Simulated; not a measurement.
# Mn6O6, PBE: a self-consistent calculation at fixed positions

Program: an electronic-structure code (development build), plane waves with its own PAW datasets. The cell is a slab in vacuum. It was generated, and needn't be a real material.

## Input

Lengths are in Å, energies in eV and positions fractional. Keys for the starting density, mixing and convergence are left out.

```yaml
crystal:
  lattice:
    - [3.170849, 0.0, 0.0]
    - [1.586463, -2.739693, 0.0]
    - [0.0, 0.0, 23.419653]
  atoms:
    - { symbol: Mn, position: [0.329464, 0.191627, 0.083712] }
    - { symbol: Mn, position: [0.610103, 0.529161, 0.195886] }
    - { symbol: Mn, position: [0.988369, 0.958412, 0.299557] }
    - { symbol: Mn, position: [0.285912, 0.15618, 0.416955] }
    - { symbol: Mn, position: [0.649713, 0.515465, 0.514125] }
    - { symbol: Mn, position: [0.980682, 0.785477, 0.623784] }
    - { symbol: O, position: [0.626531, 0.52299, 0.02877] }
    - { symbol: O, position: [0.035679, 0.828233, 0.143392] }
    - { symbol: O, position: [0.162167, 0.240545, 0.242086] }
    - { symbol: O, position: [0.621315, 0.653004, 0.364605] }
    - { symbol: O, position: [0.883928, 0.99083, 0.478582] }
    - { symbol: O, position: [0.273209, 0.341164, 0.570453] }
kpoints:
  mp_grid: { grid: [7, 7, 1], shift: [0.0, 0.0, 0.0] }
magnetization:
  spin_polarized: false
scf:
  occupations: { method: fermi_dirac }
  lower_state_search: "off"
hamiltonian:
  pseudopotentials: { kind: paw }
  xc: pbe
basis:
  ecutwfc: 420
```

## Result

- Free energy: -26782.8570 eV per cell, -2231.9047 eV per atom (its zero depends on the PAW datasets)
- Energy extrapolated to zero smearing: -26782.3215 eV per cell
- Valence electrons: 126
- k-points at the start of the run: 25
- Spin: not polarised

Electrons near each atom are the smooth valence density's integral over a sphere (radii in Å: Mn 1.40, O 0.95). The spheres may overlap, only waves up to 11 Å⁻¹ are summed, and the values aren't ionic charges.

| Atom | Electrons |
|---|---|
| Mn 1 | 14.06 |
| Mn 2 | 14.70 |
| Mn 3 | 14.42 |
| Mn 4 | 14.56 |
| Mn 5 | 15.36 |
| Mn 6 | 14.52 |
| O 7 | 5.35 |
| O 8 | 5.59 |
| O 9 | 5.69 |
| O 10 | 5.58 |
| O 11 | 5.76 |
| O 12 | 5.66 |

Long-wave Fourier components of the smooth valence density, as its integral over the cell times exp(-iG·r), in electrons:

| h k l | d, Å | Re | Im |
|---|---|---|---|
| 0 0 1 | 23.420 | -30.4 | -45.7 |
| 0 0 2 | 11.710 | 12.9 | -23.3 |
| 0 0 3 | 7.807 | -7.61 | 1.96 |
| 0 0 4 | 5.855 | -4.17 | -8.58 |
| 0 0 5 | 4.684 | 2.66 | -12.7 |
| 0 0 6 | 3.903 | -3.45 | 1.58 |
| 0 0 7 | 3.346 | -12.6 | -7.29 |
| 0 0 8 | 2.928 | -0.61 | -6.29 |
| 1 1 0 | 2.745 | 3.69 | -6.41 |
| 1 0 0 | 2.744 | 2.05 | -2.09 |
| 0 1 0 | 2.740 | -1.29 | -2.16 |
| 1 1 1 | 2.726 | -18.1 | -6.52 |
| 1 1 -1 | 2.726 | 12.9 | 2.82 |
| 1 0 1 | 2.725 | -12.9 | -0.46 |

This state isn't known to be the ground state.
